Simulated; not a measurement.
# Hg2Pd4Gd4, PBE: a self-consistent calculation at fixed positions

Program: an electronic-structure code (development build), plane waves with its own PAW datasets. The cell is a known structure type with other elements put in, then strained and with its atoms displaced. It was generated, and needn't be a real material.

## Input

Lengths are in Å, energies in eV and positions fractional. Keys for the starting density, mixing and convergence are left out.

```yaml
crystal:
  lattice:
    - [7.733971, -0.013712, 0.001254]
    - [-0.013712, 7.72023, -0.025635]
    - [0.0006, -0.012255, 3.70179]
  atoms:
    - { symbol: Hg, position: [0.010089, 0.961111, 0.017342] }
    - { symbol: Hg, position: [0.5081, 0.50279, 0.010406] }
    - { symbol: Pd, position: [0.37222, 0.862602, 0.94799] }
    - { symbol: Pd, position: [0.121242, 0.387162, 0.962408] }
    - { symbol: Pd, position: [0.633343, 0.151651, 0.008443] }
    - { symbol: Pd, position: [0.837501, 0.609312, 0.022472] }
    - { symbol: Gd, position: [0.169006, 0.690927, 0.435554] }
    - { symbol: Gd, position: [0.340531, 0.180567, 0.479683] }
    - { symbol: Gd, position: [0.820766, 0.348778, 0.50456] }
    - { symbol: Gd, position: [0.664388, 0.809367, 0.521561] }
kpoints:
  mp_grid: { grid: [3, 3, 5], shift: [0.0, 0.5, 0.0] }
magnetization:
  spin_polarized: false
scf:
  occupations: { method: fermi_dirac }
  lower_state_search: "off"
hamiltonian:
  pseudopotentials: { kind: paw }
  xc: pbe
basis:
  ecutwfc: 420
```

## Result

- Free energy: -92825.7658 eV per cell, -9282.5766 eV per atom (its zero depends on the PAW datasets)
- Energy extrapolated to zero smearing: -92824.0472 eV per cell
- Valence electrons: 184
- k-points at the start of the run: 23
- Spin: not polarised

Electrons near each atom are the smooth valence density's integral over a sphere (radii in Å: Hg 1.40, Pd 1.40, Gd 1.40). The spheres may overlap, only waves up to 11 Å⁻¹ are summed, and the values aren't ionic charges.

| Atom | Electrons |
|---|---|
| Hg 1 | 18.61 |
| Hg 2 | 18.69 |
| Pd 3 | 17.40 |
| Pd 4 | 17.31 |
| Pd 5 | 17.33 |
| Pd 6 | 17.52 |
| Gd 7 | 15.95 |
| Gd 8 | 15.86 |
| Gd 9 | 16.00 |
| Gd 10 | 15.93 |

Long-wave Fourier components of the smooth valence density, as its integral over the cell times exp(-iG·r), in electrons:

| h k l | d, Å | Re | Im |
|---|---|---|---|
| 1 0 0 | 7.734 | -4.16 | 3.64 |
| 0 1 0 | 7.720 | -8.21 | 5.92 |
| 1 -1 0 | 5.473 | -9.49 | -12.0 |
| 1 1 0 | 5.454 | -4.30 | -4.74 |
| 2 0 0 | 3.867 | -3.88 | -5.45 |
| 0 2 0 | 3.860 | -4.69 | 9.51 |
| 0 0 1 | 3.702 | 33.6 | -2.08 |
| 2 -1 0 | 3.462 | 4.46 | 0.85 |
| 1 -2 0 | 3.459 | 1.17 | -8.53 |
| 2 1 0 | 3.453 | 5.56 | 0.36 |
| 1 2 0 | 3.449 | 14.9 | 12.7 |
| 0 1 -1 | 3.346 | -4.32 | -0.76 |
| 1 0 1 | 3.339 | 0.65 | -2.39 |
| 1 0 -1 | 3.339 | 0.34 | 5.27 |

This state isn't known to be the ground state.
